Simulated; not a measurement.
# Tb2Ge2Au2, a composed functional: a self-consistent calculation at fixed positions

Program: an electronic-structure code (development build), plane waves with its own PAW datasets. The cell is a known structure type with other elements put in, then strained and with its atoms displaced. It was generated, and needn't be a real material.

## Input

Lengths are in Å, energies in eV and positions fractional. Keys for the starting density, mixing and convergence are left out.

```yaml
crystal:
  lattice:
    - [2.228595, 3.820583, 0.014771]
    - [-2.239577, 3.826923, -0.001701]
    - [0.026174, 0.011991, 7.106055]
  atoms:
    - { symbol: Tb, position: [0.028089, 0.988141, 0.99977] }
    - { symbol: Tb, position: [0.979631, 0.003956, 0.495162] }
    - { symbol: Ge, position: [0.309212, 0.372007, 0.296985] }
    - { symbol: Ge, position: [0.686275, 0.669642, 0.811083] }
    - { symbol: Au, position: [0.327183, 0.342727, 0.697493] }
    - { symbol: Au, position: [0.640132, 0.695681, 0.198206] }
kpoints:
  mp_grid: { grid: [5, 5, 3], shift: [0.5, 0.5, 0.0] }
magnetization:
  spin_polarized: false
scf:
  occupations: { method: fermi_dirac }
  lower_state_search: standard
hamiltonian:
  pseudopotentials: { kind: paw }
  xc: { exchange: r2scan, correlation: pbesol }
basis:
  ecutwfc: 500
```

## Result

- Free energy: -54901.8278 eV per cell, -9150.3046 eV per atom (its zero depends on the PAW datasets)
- Energy extrapolated to zero smearing: -54901.7514 eV per cell
- Valence electrons: 104
- k-points at the start of the run: 38
- Spin: not polarised

Electrons near each atom are the smooth valence density's integral over a sphere (radii in Å: Tb 1.40, Ge 1.40, Au 1.40). The spheres may overlap, only waves up to 11 Å⁻¹ are summed, and the values aren't ionic charges.

| Atom | Electrons |
|---|---|
| Tb 1 | 16.86 |
| Tb 2 | 16.83 |
| Ge 3 | 13.18 |
| Ge 4 | 13.17 |
| Au 5 | 18.03 |
| Au 6 | 18.09 |

Long-wave Fourier components of the smooth valence density, as its integral over the cell times exp(-iG·r), in electrons:

| h k l | d, Å | Re | Im |
|---|---|---|---|
| 0 0 1 | 7.106 | 1.02 | -0.89 |
| 0 1 0 | 3.863 | 1.79 | 3.93 |
| 1 0 0 | 3.853 | 3.08 | -2.40 |
| 1 1 0 | 3.824 | 1.65 | 1.62 |
| 0 0 2 | 3.553 | -11.7 | -2.16 |
| 0 1 -1 | 3.400 | -5.10 | 15.1 |
| 1 0 1 | 3.399 | 1.04 | 11.1 |
| 0 1 1 | 3.387 | 7.36 | 13.5 |
| 1 0 -1 | 3.376 | -3.38 | 7.90 |
| 1 1 1 | 3.372 | -5.82 | -17.4 |
| 1 1 -1 | 3.362 | 3.36 | -13.8 |
| 1 0 2 | 2.623 | 32.6 | 4.68 |
| 0 1 -2 | 2.621 | 37.3 | -0.41 |
| 0 1 2 | 2.609 | 34.6 | -0.99 |

This state isn't known to be the ground state.
